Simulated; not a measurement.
# Pr2Mn2Si2, PBE: a self-consistent calculation at fixed positions

Program: an electronic-structure code (development build), plane waves with its own PAW datasets. The cell is a known structure type with other elements put in, then strained and with its atoms displaced. It was generated, and needn't be a real material.

## Input

Lengths are in Å, energies in eV and positions fractional. Keys for the starting density, mixing and convergence are left out.

```yaml
crystal:
  lattice:
    - [3.996966, -0.032075, 0.058512]
    - [-0.032075, 4.059399, -0.032728]
    - [0.10432, -0.05835, 7.109222]
  atoms:
    - { symbol: Pr, position: [0.168758, 0.228748, 0.662734] }
    - { symbol: Pr, position: [0.780392, 0.721903, 0.341866] }
    - { symbol: Mn, position: [0.753522, 0.259664, 0.962186] }
    - { symbol: Mn, position: [0.251238, 0.713747, 0.983803] }
    - { symbol: Si, position: [0.206515, 0.203992, 0.243525] }
    - { symbol: Si, position: [0.745984, 0.729109, 0.783029] }
kpoints:
  mp_grid: { grid: [5, 5, 3], shift: [0.0, 0.0, 0.5] }
magnetization:
  spin_polarized: false
scf:
  occupations: { method: fermi_dirac }
  lower_state_search: "off"
hamiltonian:
  pseudopotentials: { kind: paw }
  xc: pbe
basis:
  ecutwfc: 420
```

## Result

- Free energy: -22938.4224 eV per cell, -3823.0704 eV per atom (its zero depends on the PAW datasets)
- Energy extrapolated to zero smearing: -22937.9957 eV per cell
- Valence electrons: 64
- k-points at the start of the run: 38
- Spin: not polarised

Electrons near each atom are the smooth valence density's integral over a sphere (radii in Å: Pr 1.40, Mn 1.40, Si 1.40). The spheres may overlap, only waves up to 11 Å⁻¹ are summed, and the values aren't ionic charges.

| Atom | Electrons |
|---|---|
| Pr 1 | 10.63 |
| Pr 2 | 10.54 |
| Mn 3 | 14.61 |
| Mn 4 | 14.50 |
| Si 5 | 3.40 |
| Si 6 | 3.75 |

Long-wave Fourier components of the smooth valence density, as its integral over the cell times exp(-iG·r), in electrons:

| h k l | d, Å | Re | Im |
|---|---|---|---|
| 0 0 1 | 7.106 | 16.6 | 4.83 |
| 0 1 0 | 4.059 | -3.50 | -0.31 |
| 1 0 0 | 3.995 | 6.09 | 0.93 |
| 0 0 2 | 3.553 | 12.0 | 8.38 |
| 0 1 -1 | 3.549 | -13.1 | -0.54 |
| 1 0 1 | 3.527 | 3.75 | 0.81 |
| 0 1 1 | 3.500 | 6.77 | 0.80 |
| 1 0 -1 | 3.440 | -8.18 | -1.86 |
| 1 -1 0 | 2.870 | -8.37 | 1.92 |
| 1 1 0 | 2.825 | 9.01 | -2.28 |
| 0 1 -2 | 2.695 | 3.33 | 3.03 |
| 1 0 2 | 2.694 | -12.2 | -2.00 |
| 1 -1 1 | 2.691 | -26.2 | -1.30 |
| 0 1 2 | 2.653 | -8.59 | -1.11 |

This state isn't known to be the ground state.
